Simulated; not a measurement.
# SnHf2Te2, a composed functional: a self-consistent calculation at fixed positions

Program: an electronic-structure code (development build), plane waves with its own PAW datasets. The cell is a crystal's, with a point defect. It was generated, and needn't be a real material.

## Input

Lengths are in Å, energies in eV and positions fractional. Keys for the starting density, mixing and convergence are left out.

```yaml
crystal:
  lattice:
    - [-3.316841, 7.194397, 3.347045]
    - [3.490429, -0.023132, 3.566897]
    - [3.412424, 3.617553, 0.054873]
  atoms:
    - { symbol: Sn, position: [0.755631, 0.266005, 0.534416] }
    - { symbol: Hf, position: [0.00143, 0.004265, 0.986474] }
    - { symbol: Hf, position: [0.514041, 0.503008, 0.978736] }
    - { symbol: Te, position: [0.147754, 0.332151, 0.26447] }
    - { symbol: Te, position: [0.63084, 0.913878, 0.195148] }
kpoints:
  mp_grid: { grid: [3, 4, 5], shift: [0.5, 0.0, 0.5] }
magnetization:
  spin_polarized: false
scf:
  occupations: { method: methfessel_paxton, width: 0.041 }
  lower_state_search: "off"
hamiltonian:
  pseudopotentials: { kind: paw }
  xc:
    exchange: { pbe: { weight: 1.0, kappa: 1.047, mu: 0.2032 } }
    correlation: pbe
basis:
  ecutwfc: 420
```

## Result

- Free energy: -51356.5582 eV per cell, -10271.3116 eV per atom (its zero depends on the PAW datasets)
- Energy extrapolated to zero smearing: -51356.5582 eV per cell
- Valence electrons: 98
- k-points at the start of the run: 31
- Spin: not polarised

Electrons near each atom are the smooth valence density's integral over a sphere (radii in Å: Sn 1.40, Hf 1.40, Te 1.40). The spheres may overlap, only waves up to 11 Å⁻¹ are summed, and the values aren't ionic charges.

| Atom | Electrons |
|---|---|
| Sn 1 | 12.29 |
| Hf 2 | 23.70 |
| Hf 3 | 23.76 |
| Te 4 | 14.16 |
| Te 5 | 14.24 |

Long-wave Fourier components of the smooth valence density, as its integral over the cell times exp(-iG·r), in electrons:

| h k l | d, Å | Re | Im |
|---|---|---|---|
| 1 0 0 | 7.899 | -0.67 | 13.7 |
| 1 0 1 | 4.320 | -7.39 | -5.10 |
| 0 1 0 | 4.278 | 3.23 | -14.8 |
| 0 1 1 | 4.188 | 2.69 | 7.83 |
| 1 -1 0 | 4.123 | 33.0 | 20.5 |
| 1 1 1 | 4.088 | 30.0 | 28.4 |
| 0 0 1 | 3.996 | 33.0 | -15.8 |
| 2 0 0 | 3.950 | 25.8 | -25.5 |
| 2 0 1 | 3.613 | 26.9 | -1.04 |
| 1 1 0 | 3.481 | 26.0 | -2.32 |
| 1 -1 -1 | 3.405 | 25.3 | 2.20 |
| 2 1 1 | 3.250 | -2.39 | -7.18 |
| 2 -1 0 | 3.243 | 4.48 | -11.5 |
| 1 0 -1 | 3.105 | 0.20 | -3.30 |

This state isn't known to be the ground state.
